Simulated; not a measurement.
# Na2N2C6, a composed functional: a self-consistent calculation at fixed positions

Program: an electronic-structure code (development build), plane waves with its own PAW datasets. The cell is a known structure type with other elements put in, at an estimated volume. It was generated, and needn't be a real material.

## Input

Lengths are in Å, energies in eV and positions fractional. Keys for the starting density, mixing and convergence are left out.

```yaml
crystal:
  lattice:
    - [5.108139, 0.0, 0.0]
    - [-2.55407, 4.423779, 0.0]
    - [-2.55407, 1.47459, 5.648846]
  atoms:
    - { symbol: Na, position: [0.0, 0.0, 0.0] }
    - { symbol: Na, position: [0.5, 0.5, 0.5] }
    - { symbol: "N", position: [0.25, 0.75, 0.75] }
    - { symbol: "N", position: [0.75, 0.25, 0.25] }
    - { symbol: C, position: [0.4979, 0.75, 0.75] }
    - { symbol: C, position: [0.25, 0.9979, 0.75] }
    - { symbol: C, position: [0.0021, 0.5021, 0.75] }
    - { symbol: C, position: [0.5021, 0.25, 0.25] }
    - { symbol: C, position: [0.75, 0.0021, 0.25] }
    - { symbol: C, position: [0.9979, 0.4979, 0.25] }
kpoints:
  mp_grid: { grid: [3, 3, 2], shift: [0, 0, 0] }
magnetization:
  spin_polarized: false
scf:
  occupations: { method: fermi_dirac }
hamiltonian:
  pseudopotentials: { kind: paw }
  xc: { preset: r2scan0, exx: 0.394 }
total_charge: 2
basis:
  ecutwfc: 500
```

## Result

The hybrid ran on the mesh above. Its free energy and density were then corrected to a 4×4×3 mesh, by adding the change that an r2SCAN run showed between the two meshes.

- Free energy: -5232.3263 eV per cell, -523.2326 eV per atom (its zero depends on the PAW datasets)
- Valence electrons: 50
- k-points at the start of the run: 8
- Spin: not polarised

Electrons near each atom are the smooth valence density's integral over a sphere (radii in Å: Na 1.40, N 1.02, C 1.06). The spheres may overlap, only waves up to 11 Å⁻¹ are summed, and the values aren't ionic charges.

| Atom | Electrons |
|---|---|
| Na 1 | 8.48 |
| Na 2 | 8.48 |
| N 3 | 6.30 |
| N 4 | 6.30 |
| C 5 | 3.96 |
| C 6 | 3.96 |
| C 7 | 3.93 |
| C 8 | 3.96 |
| C 9 | 3.96 |
| C 10 | 3.93 |

Long-wave Fourier components of the smooth valence density, as its integral over the cell times exp(-iG·r), in electrons:

| h k l | d, Å | Re | Im |
|---|---|---|---|
| 0 1 0 | 4.280 | 0.09 | 0.00 |
| 1 0 0 | 4.280 | -0.09 | 0.00 |
| 0 1 1 | 3.921 | 1.98 | 0.00 |
| 1 0 -1 | 3.921 | 1.98 | 0.00 |
| 1 -1 0 | 3.921 | 1.96 | 0.00 |
| 0 1 -1 | 3.060 | 24.4 | 0.00 |
| 1 0 1 | 3.060 | 24.4 | 0.00 |
| 1 -1 -2 | 3.060 | 24.3 | 0.00 |
| 0 0 2 | 2.824 | -6.39 | 0.00 |
| 0 1 2 | 2.690 | -0.09 | 0.00 |
| 1 0 -2 | 2.690 | 0.09 | 0.00 |
| 2 -1 -1 | 2.554 | 14.7 | 0.00 |
| 1 1 0 | 2.554 | 14.8 | 0.00 |
| 1 -2 -1 | 2.554 | 14.7 | 0.00 |

This state isn't known to be the ground state.
